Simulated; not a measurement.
# O8Yb2P2, r2SCAN: a self-consistent calculation at fixed positions

Program: an electronic-structure code (development build), plane waves with its own PAW datasets. The cell matches entry 1529049 of the Crystallography Open Database, at 1.045 times its volume per atom.

## Input

Lengths are in Å, energies in eV and positions fractional. Keys for the starting density, mixing and convergence are left out.

```yaml
crystal:
  lattice:
    - [-3.45108542, 3.45108542, 3.0268673]
    - [3.45108542, -3.45108542, 3.0268673]
    - [3.45108542, 3.45108542, -3.0268673]
  atoms:
    - { symbol: O, position: [0.7228, 0.7836, 0.9392] }
    - { symbol: O, position: [0.7836, 0.3444, 0.0608] }
    - { symbol: O, position: [0.3444, 0.7836, 0.5608] }
    - { symbol: O, position: [0.7836, 0.7228, 0.4392] }
    - { symbol: O, position: [0.2772, 0.2164, 0.0608] }
    - { symbol: O, position: [0.2164, 0.2772, 0.5608] }
    - { symbol: O, position: [0.6556, 0.2164, 0.4392] }
    - { symbol: O, position: [0.2164, 0.6556, 0.9392] }
    - { symbol: Yb, position: [0.875, 0.125, 0.75] }
    - { symbol: Yb, position: [0.125, 0.875, 0.25] }
    - { symbol: P, position: [0.625, 0.375, 0.25] }
    - { symbol: P, position: [0.375, 0.625, 0.75] }
kpoints:
  mp_grid: { grid: [4, 4, 4], shift: [0.5, 0.5, 0.5] }
magnetization:
  spin_polarized: false
scf:
  occupations: { method: gaussian, width: 0.2142 }
  lower_state_search: standard
hamiltonian:
  pseudopotentials: { kind: paw }
  xc: r2scan
basis:
  ecutwfc: 500
```

## Result

- Free energy: -33692.3463 eV per cell, -2807.6955 eV per atom (its zero depends on the PAW datasets)
- Energy extrapolated to zero smearing: -33692.1370 eV per cell
- Valence electrons: 106
- k-points at the start of the run: 11
- Spin: not polarised

Electrons near each atom are the smooth valence density's integral over a sphere (radii in Å: O 0.95, Yb 1.40, P 1.39). The spheres may overlap, only waves up to 11 Å⁻¹ are summed, and the values aren't ionic charges.

| Atom | Electrons |
|---|---|
| O 1 | 5.86 |
| O 2 | 5.86 |
| O 3 | 5.86 |
| O 4 | 5.86 |
| O 5 | 5.86 |
| O 6 | 5.86 |
| O 7 | 5.86 |
| O 8 | 5.86 |
| Yb 9 | 22.03 |
| Yb 10 | 22.03 |
| P 11 | 8.17 |
| P 12 | 8.17 |

Long-wave Fourier components of the smooth valence density, as its integral over the cell times exp(-iG·r), in electrons:

| h k l | d, Å | Re | Im |
|---|---|---|---|
| 0 1 0 | 4.551 | 20.4 | 0.00 |
| 0 1 -1 | 4.551 | -20.4 | 0.00 |
| 1 0 0 | 4.551 | 20.4 | 0.00 |
| 1 0 -1 | 4.551 | 20.4 | 0.00 |
| 1 -1 1 | 3.451 | -44.2 | 0.00 |
| 1 -1 -1 | 3.451 | 44.2 | 0.00 |
| 0 1 1 | 2.750 | 11.4 | 0.00 |
| 0 1 -2 | 2.750 | -11.4 | 0.00 |
| 1 0 1 | 2.750 | -11.4 | 0.00 |
| 1 0 -2 | 2.750 | -11.4 | 0.00 |
| 1 -2 0 | 2.750 | -11.4 | 0.00 |
| 1 -2 1 | 2.750 | -11.4 | 0.00 |
| 2 -1 0 | 2.750 | -11.4 | 0.00 |
| 2 -1 -1 | 2.750 | 11.4 | 0.00 |

This state isn't known to be the ground state.
